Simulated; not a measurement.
# CuO2Mo, HSE06: a self-consistent calculation at fixed positions

Program: an electronic-structure code (development build), plane waves with its own PAW datasets. The cell is a known structure type with other elements put in, at an estimated volume. It was generated, and needn't be a real material.

## Input

Lengths are in Å, energies in eV and positions fractional. Keys for the starting density, mixing and convergence are left out.

```yaml
crystal:
  lattice:
    - [3.04495789, 0.0, 0.0]
    - [-1.52247844, 2.63701049, 0.0]
    - [0.0, -1.75800367, 5.83717536]
  atoms:
    - { symbol: Cu, position: [0.0, 0.0, 0.0], spin: 1.0 }
    - { symbol: O, position: [0.10792, 0.21584, 0.32376] }
    - { symbol: O, position: [0.89208, 0.78416, 0.67624] }
    - { symbol: Mo, position: [0.5, 0.0, 0.5], spin: 2.0 }
kpoints:
  mp_grid: { grid: [7, 7, 3], shift: [0, 0, 0] }
magnetization:
  spin_polarized: true
scf:
  occupations: { method: fermi_dirac }
hamiltonian:
  pseudopotentials: { kind: paw }
  xc: hse06
basis:
  ecutwfc: 420
```

## Result

- Free energy: -12715.6630 eV per cell, -3178.9158 eV per atom (its zero depends on the PAW datasets)
- Energy extrapolated to zero smearing: -12715.6627 eV per cell
- Valence electrons: 45
- k-points at the start of the run: 44
- Spin: collinear
- Total spin moment of the cell: about 3.0 μB

Electrons near each atom are the smooth valence density's integral over a sphere (radii in Å: Cu 1.40, O 0.95, Mo 1.40). The spheres may overlap, only waves up to 11 Å⁻¹ are summed, and the values aren't ionic charges. The spin moments are the program's own, from other spheres that don't overlap.

| Atom | Electrons | Spin moment, μB |
|---|---|---|
| Cu 1 | 18.82 | 0.02 |
| O 2 | 5.88 | 0.10 |
| O 3 | 5.88 | 0.10 |
| Mo 4 | 13.24 | 1.61 |

Long-wave Fourier components of the smooth valence density, as its integral over the cell times exp(-iG·r), in electrons:

| h k l | d, Å | Re | Im |
|---|---|---|---|
| 0 0 1 | 5.837 | 0.86 | 0.00 |
| 0 0 2 | 2.919 | 16.6 | 0.00 |
| 1 -1 0 | 2.608 | 13.3 | 0.00 |
| 0 1 -1 | 2.608 | 13.3 | 0.00 |
| 1 0 0 | 2.608 | 13.3 | 0.00 |
| 0 1 0 | 2.525 | 21.4 | 0.00 |
| 1 0 -1 | 2.525 | 21.4 | 0.00 |
| 1 -1 1 | 2.525 | 21.4 | 0.00 |
| 1 -1 -1 | 2.259 | 11.5 | 0.00 |
| 0 1 -2 | 2.259 | 11.5 | 0.00 |
| 1 0 1 | 2.259 | 11.5 | 0.00 |
| 0 1 1 | 2.107 | 0.77 | 0.00 |
| 1 -1 2 | 2.107 | 0.77 | 0.00 |
| 1 0 -2 | 2.107 | 0.77 | 0.00 |

This state isn't known to be the ground state.
